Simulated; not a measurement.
# Ba4Zn4S4O4, r2SCAN: a self-consistent calculation at fixed positions

Program: an electronic-structure code (development build), plane waves with its own PAW datasets. The cell is a slab in vacuum. It was generated, and needn't be a real material.

## Input

Lengths are in Å, energies in eV and positions fractional. Keys for the starting density, mixing and convergence are left out.

```yaml
crystal:
  lattice:
    - [6.141163, 0.0, 0.0]
    - [0.039184, -6.696659, 0.0]
    - [0.0, 0.0, 24.44840533]
  atoms:
    - { symbol: Ba, position: [0.747669, 0.204362, 0.34767094] }
    - { symbol: Ba, position: [0.748136, 0.390375, 0.49843156] }
    - { symbol: Ba, position: [0.236561, 0.837784, 0.37565692] }
    - { symbol: Ba, position: [0.250541, 0.987102, 0.54018671] }
    - { symbol: Zn, position: [0.755674, 0.924212, 0.46551396] }
    - { symbol: Zn, position: [0.762235, 0.086444, 0.61136346] }
    - { symbol: Zn, position: [0.284489, 0.246728, 0.42522805] }
    - { symbol: Zn, position: [0.255248, 0.449659, 0.58114247] }
    - { symbol: S, position: [0.716994, 0.697509, 0.39158977] }
    - { symbol: S, position: [0.753607, 0.842926, 0.54564305] }
    - { symbol: S, position: [0.272541, 0.531677, 0.49087139] }
    - { symbol: S, position: [0.250876, 0.707064, 0.65232906] }
    - { symbol: O, position: [0.98833, 0.109172, 0.4401057] }
    - { symbol: O, position: [0.03283, 0.281532, 0.59997443] }
    - { symbol: O, position: [0.467379, 0.094806, 0.44110678] }
    - { symbol: O, position: [0.498329, 0.264911, 0.60585383] }
kpoints:
  mp_grid: { grid: [3, 3, 1], shift: [0.0, 0.5, 0.0] }
magnetization:
  spin_polarized: false
scf:
  occupations: { method: gaussian, width: 0.2084 }
  lower_state_search: "off"
hamiltonian:
  pseudopotentials: { kind: paw }
  xc: r2scan
efield:
  axis: 3
  dipole_correction: true
  amplitude: -0.241
basis:
  ecutwfc: 500
```

## Result

- Free energy: -43067.3133 eV per cell, -2691.7071 eV per atom (its zero depends on the PAW datasets)
- Energy extrapolated to zero smearing: -43067.1630 eV per cell
- Valence electrons: 136
- k-points at the start of the run: 5
- Spin: not polarised

Electrons near each atom are the smooth valence density's integral over a sphere (radii in Å: Ba 1.40, Zn 1.40, S 1.32, O 0.95). The spheres may overlap, only waves up to 11 Å⁻¹ are summed, and the values aren't ionic charges.

| Atom | Electrons |
|---|---|
| Ba 1 | 7.30 |
| Ba 2 | 7.35 |
| Ba 3 | 7.35 |
| Ba 4 | 7.37 |
| Zn 5 | 11.81 |
| Zn 6 | 11.16 |
| Zn 7 | 12.63 |
| Zn 8 | 11.76 |
| S 9 | 5.32 |
| S 10 | 5.58 |
| S 11 | 5.39 |
| S 12 | 4.98 |
| O 13 | 5.66 |
| O 14 | 5.59 |
| O 15 | 5.88 |
| O 16 | 5.54 |

Long-wave Fourier components of the smooth valence density, as its integral over the cell times exp(-iG·r), in electrons:

| h k l | d, Å | Re | Im |
|---|---|---|---|
| 0 0 1 | 24.448 | -114 | -1.43 |
| 0 0 2 | 12.224 | 61.6 | 0.83 |
| 0 0 3 | 8.149 | -8.18 | 0.17 |
| 0 1 0 | 6.697 | 18.8 | -23.2 |
| 0 1 1 | 6.459 | -13.8 | 12.4 |
| 0 1 -1 | 6.459 | -18.0 | 26.8 |
| 1 0 0 | 6.141 | -2.78 | -2.16 |
| 0 0 4 | 6.112 | -23.5 | 2.15 |
| 1 0 1 | 5.956 | 6.88 | 3.16 |
| 1 0 -1 | 5.956 | -2.07 | 0.47 |
| 0 1 2 | 5.873 | 3.75 | 0.95 |
| 0 1 -2 | 5.873 | 14.2 | -21.8 |
| 1 0 2 | 5.487 | -5.96 | -2.98 |
| 1 0 -2 | 5.487 | 3.05 | 1.83 |

This state isn't known to be the ground state.
